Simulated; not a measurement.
# Cl2O12N2, a composed functional: a self-consistent calculation at fixed positions

Program: an electronic-structure code (development build), plane waves with its own PAW datasets. The cell is disordered. It was generated, and needn't be a real material.

## Input

Lengths are in Å, energies in eV and positions fractional. Keys for the starting density, mixing and convergence are left out.

```yaml
crystal:
  lattice:
    - [5.969299, 0.530563, 0.802937]
    - [0.582143, 6.539328, 0.73228]
    - [0.57004, 0.146175, 6.093112]
  atoms:
    - { symbol: Cl, position: [0.621682, 0.388667, 0.533506] }
    - { symbol: Cl, position: [0.247035, 0.095393, 0.017156] }
    - { symbol: O, position: [0.672351, 0.008401, 0.775935] }
    - { symbol: O, position: [0.906677, 0.243718, 0.809534] }
    - { symbol: O, position: [0.770447, 0.743497, 0.364748] }
    - { symbol: O, position: [0.485177, 0.753386, 0.700186] }
    - { symbol: "N", position: [0.643816, 0.523662, 0.986167] }
    - { symbol: "N", position: [0.579125, 0.187815, 0.19564] }
    - { symbol: O, position: [0.379038, 0.827352, 0.346822] }
    - { symbol: O, position: [0.189888, 0.537941, 0.490382] }
    - { symbol: O, position: [0.139378, 0.724845, 0.14223] }
    - { symbol: O, position: [0.954797, 0.718455, 0.835036] }
    - { symbol: O, position: [0.289182, 0.483477, 0.884383] }
    - { symbol: O, position: [0.962994, 0.429463, 0.175569] }
    - { symbol: O, position: [0.362788, 0.098177, 0.568986] }
    - { symbol: O, position: [0.018651, 0.132953, 0.440751] }
kpoints:
  mp_grid: { grid: [3, 3, 3], shift: [0.5, 0.5, 0.5] }
magnetization:
  spin_polarized: false
scf:
  occupations: { method: fermi_dirac }
  lower_state_search: "off"
hamiltonian:
  pseudopotentials: { kind: paw }
  xc: { exchange: r2scan, correlation: pbesol }
basis:
  ecutwfc: 500
```

## Result

- Free energy: -9696.2597 eV per cell, -606.0162 eV per atom (its zero depends on the PAW datasets)
- Energy extrapolated to zero smearing: -9695.8493 eV per cell
- Valence electrons: 96
- k-points at the start of the run: 14
- Spin: not polarised

Electrons near each atom are the smooth valence density's integral over a sphere (radii in Å: Cl 1.28, O 0.95, N 1.02). The spheres may overlap, only waves up to 11 Å⁻¹ are summed, and the values aren't ionic charges.

| Atom | Electrons |
|---|---|
| Cl 1 | 5.73 |
| Cl 2 | 5.72 |
| O 3 | 5.06 |
| O 4 | 5.07 |
| O 5 | 5.04 |
| O 6 | 5.06 |
| N 7 | 3.88 |
| N 8 | 3.91 |
| O 9 | 5.05 |
| O 10 | 5.04 |
| O 11 | 5.04 |
| O 12 | 5.03 |
| O 13 | 5.08 |
| O 14 | 5.07 |
| O 15 | 5.06 |
| O 16 | 5.06 |

Long-wave Fourier components of the smooth valence density, as its integral over the cell times exp(-iG·r), in electrons:

| h k l | d, Å | Re | Im |
|---|---|---|---|
| 0 1 0 | 6.452 | -3.71 | 1.62 |
| 0 0 1 | 5.930 | -2.48 | 3.14 |
| 1 0 0 | 5.812 | -0.46 | -3.80 |
| 1 1 0 | 4.715 | -2.93 | -3.15 |
| 1 0 1 | 4.656 | 2.38 | -5.40 |
| 0 1 1 | 4.612 | -2.38 | 1.44 |
| 1 1 1 | 4.223 | -3.65 | 5.47 |
| 0 1 -1 | 4.156 | -7.39 | -2.29 |
| 1 -1 0 | 4.007 | -8.92 | 1.56 |
| 1 0 -1 | 3.781 | 9.92 | 5.38 |
| 1 -1 1 | 3.445 | -10.6 | 0.18 |
| 1 1 -1 | 3.320 | 4.04 | 3.56 |
| 0 2 0 | 3.226 | -4.75 | -9.54 |
| 1 -1 -1 | 3.208 | 7.27 | -8.81 |

This state isn't known to be the ground state.
